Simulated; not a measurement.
# CuCrS2, r2SCAN0: a self-consistent calculation at fixed positions

Program: an electronic-structure code (development build), plane waves with its own PAW datasets. The cell is strained, with displaced atoms. It was generated, and needn't be a real material.

## Input

Lengths are in Å, energies in eV and positions fractional. Keys for the starting density, mixing and convergence are left out.

```yaml
crystal:
  lattice:
    - [1.703365, 2.942652, -0.041694]
    - [-1.680313, 2.929343, 0.008626]
    - [-0.097597, -1.991446, 5.959183]
  atoms:
    - { symbol: Cu, position: [0.192811, 0.122184, 0.459528], spin: 1.0 }
    - { symbol: Cr, position: [0.003051, 0.951591, 0.002196], spin: -3.0 }
    - { symbol: S, position: [0.190841, 0.398072, 0.774823] }
    - { symbol: S, position: [0.702761, 0.851864, 0.205916] }
kpoints:
  mp_grid: { grid: [6, 6, 3], shift: [0, 0, 0] }
magnetization:
  spin_polarized: true
scf:
  occupations: { method: fermi_dirac }
hamiltonian:
  pseudopotentials: { kind: paw }
  xc: r2scan0
basis:
  ecutwfc: 500
```

## Result

- Free energy: -11821.8643 eV per cell, -2955.4661 eV per atom (its zero depends on the PAW datasets)
- Energy extrapolated to zero smearing: -11821.8642 eV per cell
- Valence electrons: 45
- k-points at the start of the run: 56
- Spin: collinear
- Total spin moment of the cell: about -3.0 μB

Electrons near each atom are the smooth valence density's integral over a sphere (radii in Å: Cu 1.40, Cr 1.40, S 1.32). The spheres may overlap, only waves up to 11 Å⁻¹ are summed, and the values aren't ionic charges. The spin moments are the program's own, from other spheres that don't overlap.

| Atom | Electrons | Spin moment, μB |
|---|---|---|
| Cu 1 | 18.95 | -0.02 |
| Cr 2 | 14.21 | -2.37 |
| S 3 | 6.04 | 0.01 |
| S 4 | 5.85 | -0.01 |

Long-wave Fourier components of the smooth valence density, as the integral over the cell of the density times exp(-iG·r), in electrons:

| h k l | d, Å | Re | Im |
|---|---|---|---|
| 0 0 1 | 5.946 | -2.54 | -4.41 |
| 0 0 2 | 2.973 | 17.3 | 6.23 |
| 1 1 -1 | 2.902 | 17.1 | 14.3 |
| 0 1 0 | 2.892 | 18.5 | -6.74 |
| 1 0 0 | 2.887 | 14.4 | -13.6 |
| 1 0 -1 | 2.819 | 3.01 | 12.8 |
| 1 1 0 | 2.779 | -1.23 | -8.36 |
| 0 1 -1 | 2.760 | -1.96 | 18.3 |
| 0 1 1 | 2.467 | -1.35 | 6.73 |
| 1 1 -2 | 2.465 | -0.04 | -7.32 |
| 1 0 1 | 2.420 | 3.46 | 11.7 |
| 1 0 -2 | 2.305 | 4.47 | -12.8 |
| 1 1 1 | 2.255 | 8.34 | 14.8 |
| 0 1 -2 | 2.238 | 10.2 | -8.78 |

This state isn't known to be the ground state. A hybrid can settle in a wrong state on a partly filled d or f shell, so these values are doubtful.
